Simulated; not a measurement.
# O2Cu2Cs2, a composed functional: a self-consistent calculation at fixed positions

Program: an electronic-structure code (development build), plane waves with its own PAW datasets. The cell is strained, with displaced atoms. It was generated, and needn't be a real material.

## Input

Lengths are in Å, energies in eV and positions fractional. Keys for the starting density, mixing and convergence are left out.

```yaml
crystal:
  lattice:
    - [5.970231, -0.055596, -0.019257]
    - [3.03336, -5.162848, -0.032805]
    - [0.016603, -0.023027, -5.000267]
  atoms:
    - { symbol: O, position: [0.839505, 0.273637, 0.74627] }
    - { symbol: O, position: [0.186884, 0.717427, 0.240758] }
    - { symbol: Cu, position: [0.96041, 0.016172, 0.020429], spin: 1.0 }
    - { symbol: Cu, position: [0.023071, 0.983821, 0.519922], spin: 1.0 }
    - { symbol: Cs, position: [0.33134, 0.364805, 0.729607] }
    - { symbol: Cs, position: [0.675506, 0.640792, 0.235475] }
kpoints:
  mp_grid: { grid: [2, 2, 2], shift: [0, 0, 0] }
magnetization:
  spin_polarized: true
scf:
  occupations: { method: fermi_dirac, width: 0.1404 }
hamiltonian:
  pseudopotentials: { kind: paw }
  xc: { exchange: pbesol, correlation: pbesol, exx: { coeff: 0.221 } }
basis:
  ecutwfc: 420
```

## Result

The hybrid ran on the mesh above. Its free energy and density were then corrected to a 4×4×4 mesh, by adding the change that a PBEsol run showed between the two meshes.

- Free energy: -25540.2397 eV per cell, -4256.7066 eV per atom (its zero depends on the PAW datasets)
- Valence electrons: 68
- k-points at the start of the run: 8
- Spin: collinear, with every site's spin moment under 0.01 μB

Electrons near each atom are the smooth valence density's integral over a sphere (radii in Å: O 0.95, Cu 1.40, Cs 1.40). The spheres may overlap, only waves up to 11 Å⁻¹ are summed, and the values aren't ionic charges.

| Atom | Electrons |
|---|---|
| O 1 | 5.61 |
| O 2 | 5.59 |
| Cu 3 | 18.90 |
| Cu 4 | 18.86 |
| Cs 5 | 6.71 |
| Cs 6 | 6.72 |

Long-wave Fourier components of the smooth valence density, as the integral over the cell of the density times exp(-iG·r), in electrons:

| h k l | d, Å | Re | Im |
|---|---|---|---|
| 1 1 0 | 5.203 | 38.8 | 1.48 |
| 0 1 0 | 5.134 | 24.3 | 0.08 |
| 1 0 0 | 5.119 | 33.3 | 1.43 |
| 0 0 1 | 5.000 | -0.02 | -0.08 |
| 1 1 1 | 3.624 | -1.09 | 2.30 |
| 0 1 1 | 3.598 | 15.9 | -1.92 |
| 1 1 -1 | 3.587 | 1.03 | 2.42 |
| 1 0 1 | 3.579 | -1.12 | 7.05 |
| 1 0 -1 | 3.575 | 0.76 | 5.88 |
| 0 1 -1 | 3.566 | -15.6 | -2.18 |
| 1 2 0 | 2.994 | 28.0 | 1.38 |
| 2 1 0 | 2.985 | 41.6 | 1.42 |
| 1 -1 0 | 2.946 | 24.7 | 2.37 |
| 2 2 0 | 2.602 | 25.4 | 2.78 |

This state isn't known to be the ground state.
